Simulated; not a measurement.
# Sn2NdNi2, PBE: a self-consistent calculation at fixed positions

Program: an electronic-structure code (development build), plane waves with its own PAW datasets. The cell matches entry 1539403 of the Crystallography Open Database, at 1.026 times its volume per atom.

## Input

Lengths are in Å, energies in eV and positions fractional. Keys for the starting density, mixing and convergence are left out.

```yaml
crystal:
  lattice:
    - [0.0, 4.448212, 0.0]
    - [4.448212, 0.0, 0.0]
    - [2.224106, 2.224106, -5.102687]
  atoms:
    - { symbol: Sn, position: [0.38, 0.38, 0.24] }
    - { symbol: Sn, position: [0.62, 0.62, 0.76] }
    - { symbol: Nd, position: [0.0, 0.0, 0.0] }
    - { symbol: Ni, position: [0.75, 0.25, 0.5] }
    - { symbol: Ni, position: [0.25, 0.75, 0.5] }
kpoints:
  mp_grid: { grid: [5, 5, 4], shift: [0.0, 0.0, 0.5] }
magnetization:
  spin_polarized: false
scf:
  occupations: { method: fermi_dirac }
  lower_state_search: "off"
hamiltonian:
  pseudopotentials: { kind: paw }
  xc: pbe
basis:
  ecutwfc: 420
```

## Result

- Free energy: -31058.7982 eV per cell, -6211.7596 eV per atom (its zero depends on the PAW datasets)
- Energy extrapolated to zero smearing: -31058.4490 eV per cell
- Valence electrons: 78
- k-points at the start of the run: 30
- Spin: not polarised

Electrons near each atom are the smooth valence density's integral over a sphere (radii in Å: Sn 1.40, Nd 1.40, Ni 1.38). The spheres may overlap, only waves up to 11 Å⁻¹ are summed, and the values aren't ionic charges.

| Atom | Electrons |
|---|---|
| Sn 1 | 12.60 |
| Sn 2 | 12.60 |
| Nd 3 | 11.46 |
| Ni 4 | 17.58 |
| Ni 5 | 17.58 |

Long-wave Fourier components of the smooth valence density, as its integral over the cell times exp(-iG·r), in electrons:

| h k l | d, Å | Re | Im |
|---|---|---|---|
| 0 0 1 | 5.103 | -20.7 | 0.00 |
| 0 1 0 | 4.078 | -5.92 | 0.00 |
| 0 1 1 | 4.078 | -5.92 | 0.00 |
| 1 0 0 | 4.078 | -5.92 | 0.00 |
| 1 0 1 | 4.078 | -5.92 | 0.00 |
| 1 1 1 | 3.145 | -4.06 | 0.00 |
| 1 -1 0 | 3.145 | -4.06 | 0.00 |
| 0 1 2 | 2.702 | 15.1 | 0.00 |
| 0 1 -1 | 2.702 | 15.1 | 0.00 |
| 1 0 2 | 2.702 | 15.1 | 0.00 |
| 1 0 -1 | 2.702 | 15.1 | 0.00 |
| 1 1 0 | 2.678 | 32.2 | 0.00 |
| 1 1 2 | 2.678 | 32.2 | 0.00 |
| 1 -1 1 | 2.678 | 32.2 | 0.00 |

This state isn't known to be the ground state.
